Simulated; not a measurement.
# Os2Cr6, PBE: a self-consistent calculation at fixed positions

Program: an electronic-structure code (development build), plane waves with its own PAW datasets. The cell is strained, with displaced atoms. It was generated, and needn't be a real material.

## Input

Lengths are in Å, energies in eV and positions fractional. Keys for the starting density, mixing and convergence are left out.

```yaml
crystal:
  lattice:
    - [4.486262, 0.054859, -0.027359]
    - [0.054859, 4.566904, 0.009693]
    - [-0.027359, 0.009693, 4.501114]
  atoms:
    - { symbol: Os, position: [0.00336, 0.980715, 0.002024] }
    - { symbol: Os, position: [0.512328, 0.531708, 0.484397] }
    - { symbol: Cr, position: [0.265085, 0.006783, 0.490063] }
    - { symbol: Cr, position: [0.496991, 0.748145, 0.004975] }
    - { symbol: Cr, position: [0.733439, 0.991368, 0.484825] }
    - { symbol: Cr, position: [0.504418, 0.253418, 0.004795] }
    - { symbol: Cr, position: [0.021435, 0.487198, 0.764023] }
    - { symbol: Cr, position: [0.026627, 0.49891, 0.232169] }
kpoints:
  mp_grid: { grid: [4, 4, 4], shift: [0.5, 0.0, 0.5] }
magnetization:
  spin_polarized: false
scf:
  occupations: { method: fermi_dirac }
  lower_state_search: "off"
hamiltonian:
  pseudopotentials: { kind: paw }
  xc: pbe
basis:
  ecutwfc: 420
```

## Result

- Free energy: -43034.2016 eV per cell, -5379.2752 eV per atom (its zero depends on the PAW datasets)
- Energy extrapolated to zero smearing: -43034.0579 eV per cell
- Valence electrons: 116
- k-points at the start of the run: 32
- Spin: not polarised

Electrons near each atom are the smooth valence density's integral over a sphere (radii in Å: Os 1.40, Cr 1.40). The spheres may overlap, only waves up to 11 Å⁻¹ are summed, and the values aren't ionic charges.

| Atom | Electrons |
|---|---|
| Os 1 | 15.48 |
| Os 2 | 15.54 |
| Cr 3 | 14.39 |
| Cr 4 | 14.48 |
| Cr 5 | 14.41 |
| Cr 6 | 14.24 |
| Cr 7 | 14.30 |
| Cr 8 | 14.44 |

Long-wave Fourier components of the smooth valence density, as its integral over the cell times exp(-iG·r), in electrons:

| h k l | d, Å | Re | Im |
|---|---|---|---|
| 0 1 0 | 4.566 | -0.22 | 3.08 |
| 0 0 1 | 4.501 | 2.45 | -3.88 |
| 1 0 0 | 4.485 | -2.53 | -2.70 |
| 1 1 0 | 3.239 | -2.67 | 0.40 |
| 0 1 1 | 3.212 | -1.86 | -1.67 |
| 0 1 -1 | 3.198 | -3.81 | -0.21 |
| 1 0 -1 | 3.197 | 3.47 | -2.80 |
| 1 -1 0 | 3.161 | -1.32 | 3.61 |
| 1 0 1 | 3.158 | 3.54 | 0.53 |
| 1 1 -1 | 2.636 | 0.84 | 3.94 |
| 1 1 1 | 2.622 | 2.76 | 2.36 |
| 1 -1 -1 | 2.601 | -0.92 | -0.95 |
| 1 -1 1 | 2.573 | -0.86 | -2.38 |
| 0 2 0 | 2.283 | 27.1 | 0.69 |

This state isn't known to be the ground state.
